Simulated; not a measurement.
# I7Tb6, a composed functional +U: a self-consistent calculation at fixed positions

Program: an electronic-structure code (development build), plane waves with its own PAW datasets. The cell is a known structure type with other elements put in, then strained and with its atoms displaced. It was generated, and needn't be a real material.

## Input

Lengths are in Å, energies in eV and positions fractional. Keys for the starting density, mixing and convergence are left out.

```yaml
crystal:
  lattice:
    - [0.004255, 3.766509, 0.006894]
    - [10.537946, -1.871502, -0.029709]
    - [-3.807185, 1.860675, -10.051615]
  atoms:
    - { symbol: I, position: [0.083966, 0.840295, 0.732018] }
    - { symbol: I, position: [0.966925, 0.163864, 0.273979] }
    - { symbol: I, position: [0.379247, 0.850087, 0.067059] }
    - { symbol: I, position: [0.607524, 0.157081, 0.93424] }
    - { symbol: Tb, position: [0.775837, 0.715028, 0.18314] }
    - { symbol: Tb, position: [0.21827, 0.282084, 0.818172] }
    - { symbol: Tb, position: [0.138301, 0.711122, 0.440939] }
    - { symbol: Tb, position: [0.877061, 0.290925, 0.56126] }
    - { symbol: Tb, position: [0.330639, 0.979759, 0.361913] }
    - { symbol: Tb, position: [0.685958, 0.017031, 0.633217] }
    - { symbol: I, position: [0.508636, 0.501275, 0.502866] }
    - { symbol: I, position: [0.166995, 0.488847, 0.162203] }
    - { symbol: I, position: [0.837532, 0.50313, 0.832652] }
kpoints:
  mp_grid: { grid: [5, 2, 2], shift: [0.0, 0.5, 0.5] }
magnetization:
  spin_polarized: false
scf:
  occupations: { method: fermi_dirac }
hamiltonian:
  pseudopotentials: { kind: paw }
  xc: { exchange: slater, correlation: lda }
  hubbard:
    projectors: all-electron-ortho-atomic
    sites: [{ species: Tb, l: f, u_eff: 2.81 }]
basis:
  ecutwfc: 420
```

## Result

- Free energy: -109865.2614 eV per cell, -8451.1740 eV per atom (its zero depends on the PAW datasets)
- Energy extrapolated to zero smearing: -109864.7784 eV per cell
- Valence electrons: 233
- k-points at the start of the run: 10
- Spin: not polarised

Electrons near each atom are the smooth valence density's integral over a sphere (radii in Å: I 1.40, Tb 1.40). The spheres may overlap, only waves up to 11 Å⁻¹ are summed, and the values aren't ionic charges.

| Atom | Electrons |
|---|---|
| I 1 | 15.19 |
| I 2 | 15.19 |
| I 3 | 15.23 |
| I 4 | 15.25 |
| Tb 5 | 17.03 |
| Tb 6 | 17.07 |
| Tb 7 | 16.93 |
| Tb 8 | 16.95 |
| Tb 9 | 16.97 |
| Tb 10 | 16.96 |
| I 11 | 15.19 |
| I 12 | 15.20 |
| I 13 | 15.22 |

Eigenvalues of the Hubbard occupation matrices (for one spin):

- Tb 5 4f: 0.05 0.11 0.16 0.99 0.99 0.99 1.00
- Tb 6 4f: 0.04 0.10 0.17 0.99 0.99 0.99 1.00
- Tb 7 4f: 0.04 0.07 0.21 0.99 0.99 0.99 1.00
- Tb 8 4f: 0.04 0.06 0.23 0.99 0.99 0.99 1.00
- Tb 9 4f: 0.05 0.07 0.18 0.99 0.99 0.99 0.99
- Tb 10 4f: 0.05 0.08 0.16 0.99 0.99 0.99 1.00

Long-wave Fourier components of the smooth valence density, as its integral over the cell times exp(-iG·r), in electrons:

| h k l | d, Å | Re | Im |
|---|---|---|---|
| 0 0 1 | 10.065 | -16.7 | 0.33 |
| 0 1 0 | 9.866 | 6.37 | -0.96 |
| 0 1 -1 | 8.751 | -33.8 | -0.27 |
| 0 1 1 | 6.059 | 24.0 | -1.47 |
| 0 1 -2 | 5.301 | -30.3 | -1.12 |
| 0 2 -1 | 5.213 | 10.3 | 0.68 |
| 0 0 2 | 5.032 | -9.81 | -0.33 |
| 0 2 0 | 4.933 | -6.08 | 2.39 |
| 0 2 -2 | 4.376 | -18.9 | 1.61 |
| 0 1 2 | 3.955 | 9.83 | 0.99 |
| 0 2 1 | 3.918 | -32.5 | 1.09 |
| 1 0 0 | 3.685 | 15.5 | -3.97 |
| 1 -1 1 | 3.679 | 14.5 | -4.81 |
| 1 -1 0 | 3.599 | -30.6 | -0.11 |

This state isn't known to be the ground state.
